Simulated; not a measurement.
# Bi2Mg2Sr, r2SCAN: a self-consistent calculation at fixed positions

Program: an electronic-structure code (development build), plane waves with its own PAW datasets. The cell is a known structure type with other elements put in, then strained and with its atoms displaced. It was generated, and needn't be a real material.

## Input

Lengths are in Å, energies in eV and positions fractional. Keys for the starting density, mixing and convergence are left out.

```yaml
crystal:
  lattice:
    - [2.413992, 4.078778, -0.065821]
    - [-2.499361, 4.128066, -0.053675]
    - [-0.020543, -0.116689, 8.035763]
  atoms:
    - { symbol: Bi, position: [0.319647, 0.342689, 0.260672], spin: 0.2 }
    - { symbol: Bi, position: [0.7133, 0.683671, 0.732689], spin: 0.2 }
    - { symbol: Mg, position: [0.379234, 0.314707, 0.632882], spin: 0.2 }
    - { symbol: Mg, position: [0.644187, 0.678595, 0.368239], spin: 0.2 }
    - { symbol: Sr, position: [0.049175, 0.988956, 0.004092], spin: 0.2 }
kpoints:
  mp_grid: { grid: [4, 4, 3], shift: [0.5, 0.5, 0.5] }
magnetization:
  spin_polarized: true
scf:
  occupations: { method: fermi_dirac, width: 0.0703 }
hamiltonian:
  pseudopotentials: { kind: paw }
  xc: r2scan
basis:
  ecutwfc: 500
total_charge: -1.0
```

## Result

- Free energy: -32225.0071 eV per cell, -6445.0014 eV per atom (its zero depends on the PAW datasets)
- Energy extrapolated to zero smearing: -32224.9820 eV per cell
- Valence electrons: 61
- k-points at the start of the run: 24
- Spin: collinear
- Total spin moment of the cell: about 0.5 μB

Electrons near each atom are the smooth valence density's integral over a sphere (radii in Å: Bi 1.40, Mg 1.40, Sr 1.40). The spheres may overlap, only waves up to 11 Å⁻¹ are summed, and the values aren't ionic charges. The spin moments are the program's own, from other spheres that don't overlap.

| Atom | Electrons | Spin moment, μB |
|---|---|---|
| Bi 1 | 13.12 | 0.01 |
| Bi 2 | 13.12 | 0.01 |
| Mg 3 | 8.92 | 0.03 |
| Mg 4 | 8.92 | 0.03 |
| Sr 5 | 8.05 | 0.05 |

Long-wave Fourier components of the smooth valence density, as its integral over the cell times exp(-iG·r), in electrons:

| h k l | d, Å | Re | Im |
|---|---|---|---|
| 0 0 1 | 8.033 | -6.29 | -0.23 |
| 0 1 0 | 4.253 | -10.6 | 1.16 |
| 1 0 0 | 4.177 | -11.7 | -0.41 |
| 1 1 0 | 4.101 | -14.2 | 1.48 |
| 0 0 2 | 4.017 | -15.7 | -1.16 |
| 0 1 -1 | 3.775 | 17.6 | -1.46 |
| 0 1 1 | 3.743 | 4.13 | 1.53 |
| 1 0 -1 | 3.736 | 22.9 | -3.87 |
| 1 1 -1 | 3.697 | 7.10 | 0.80 |
| 1 0 1 | 3.677 | 3.03 | -1.59 |
| 1 1 1 | 3.611 | 14.0 | -3.60 |
| 0 1 -2 | 2.936 | 22.4 | 0.30 |
| 1 0 -2 | 2.924 | 17.8 | -2.21 |
| 1 1 -2 | 2.912 | 4.02 | -3.03 |

This state isn't known to be the ground state.
